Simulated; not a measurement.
# Fe2Cl4, PBE with spin-orbit coupling: a self-consistent calculation at fixed positions

Program: an electronic-structure code (development build), plane waves with its own PAW datasets. The cell is a known structure type with other elements put in, at an estimated volume. It was generated, and needn't be a real material.

## Input

Lengths are in Å, energies in eV and positions fractional. Keys for the starting density, mixing and convergence are left out.

```yaml
crystal:
  lattice:
    - [6.018501, 0.0, 0.0]
    - [0.0, 6.673343, 0.0]
    - [0.0, 0.0, 3.513982]
  atoms:
    - { symbol: Fe, position: [0.0, 0.0, 0.0], spin: 4, spin_axis: [0.0, 0.0, 1.0] }
    - { symbol: Fe, position: [0.5, 0.5, 0.5], spin: -4, spin_axis: [0.0, 0.0, 1.0] }
    - { symbol: Cl, position: [0.278, 0.362, 0.0] }
    - { symbol: Cl, position: [0.722, 0.638, 0.0] }
    - { symbol: Cl, position: [0.778, 0.138, 0.5] }
    - { symbol: Cl, position: [0.222, 0.862, 0.5] }
kpoints:
  mp_grid: { grid: [3, 3, 5], shift: [0.5, 0.0, 0.0] }
magnetization:
  noncollinear: true
  spin_orbit: true
scf:
  occupations: { method: fermi_dirac }
hamiltonian:
  pseudopotentials: { kind: paw_fr }
  xc: pbe
basis:
  ecutwfc: 420
```

## Result

- Free energy: -13283.2449 eV per cell, -2213.8742 eV per atom (its zero depends on the PAW datasets)
- Energy extrapolated to zero smearing: -13283.1415 eV per cell
- Valence electrons: 60
- k-points at the start of the run: 12
- Spin: spinor wavefunctions
- Total spin moment of the cell: about (0.0, 0.0, 0.0) μB

Electrons near each atom are the smooth valence density's integral over a sphere (radii in Å: Fe 1.40, Cl 1.28). The spheres may overlap, only waves up to 11 Å⁻¹ are summed, and the values aren't ionic charges. The spin moments are the program's own, under a smooth weight round each atom that overlaps its neighbours', so an atom can show some of a neighbour's spin and they needn't add up to the total.

| Atom | Electrons | Spin moment (x, y, z), μB |
|---|---|---|
| Fe 1 | 15.10 | 0.00, 0.00, 3.29 |
| Fe 2 | 15.10 | 0.00, 0.00, -3.29 |
| Cl 3 | 6.24 | 0.00, 0.00, -0.12 |
| Cl 4 | 6.24 | 0.00, 0.00, -0.12 |
| Cl 5 | 6.24 | 0.00, 0.00, 0.12 |
| Cl 6 | 6.24 | 0.00, 0.00, 0.12 |

Long-wave Fourier components of the smooth valence density, as the integral over the cell of the density times exp(-iG·r), in electrons:

| h k l | d, Å | Re | Im |
|---|---|---|---|
| 1 1 0 | 4.469 | 28.9 | 0.00 |
| 1 -1 0 | 4.469 | 28.9 | 0.00 |
| 0 2 0 | 3.337 | 21.3 | 0.00 |
| 0 1 1 | 3.109 | 13.4 | 0.00 |
| 0 1 -1 | 3.109 | 13.4 | 0.00 |
| 1 0 1 | 3.035 | 20.1 | 0.00 |
| 1 0 -1 | 3.035 | 20.1 | 0.00 |
| 2 0 0 | 3.009 | 9.57 | 0.00 |
| 1 2 0 | 2.918 | 13.1 | 0.00 |
| 1 -2 0 | 2.918 | -13.1 | 0.00 |
| 1 1 1 | 2.762 | -9.20 | 0.00 |
| 1 1 -1 | 2.762 | -9.20 | 0.00 |
| 1 -1 1 | 2.762 | 9.20 | 0.00 |
| 1 -1 -1 | 2.762 | 9.20 | 0.00 |

This state isn't known to be the ground state.
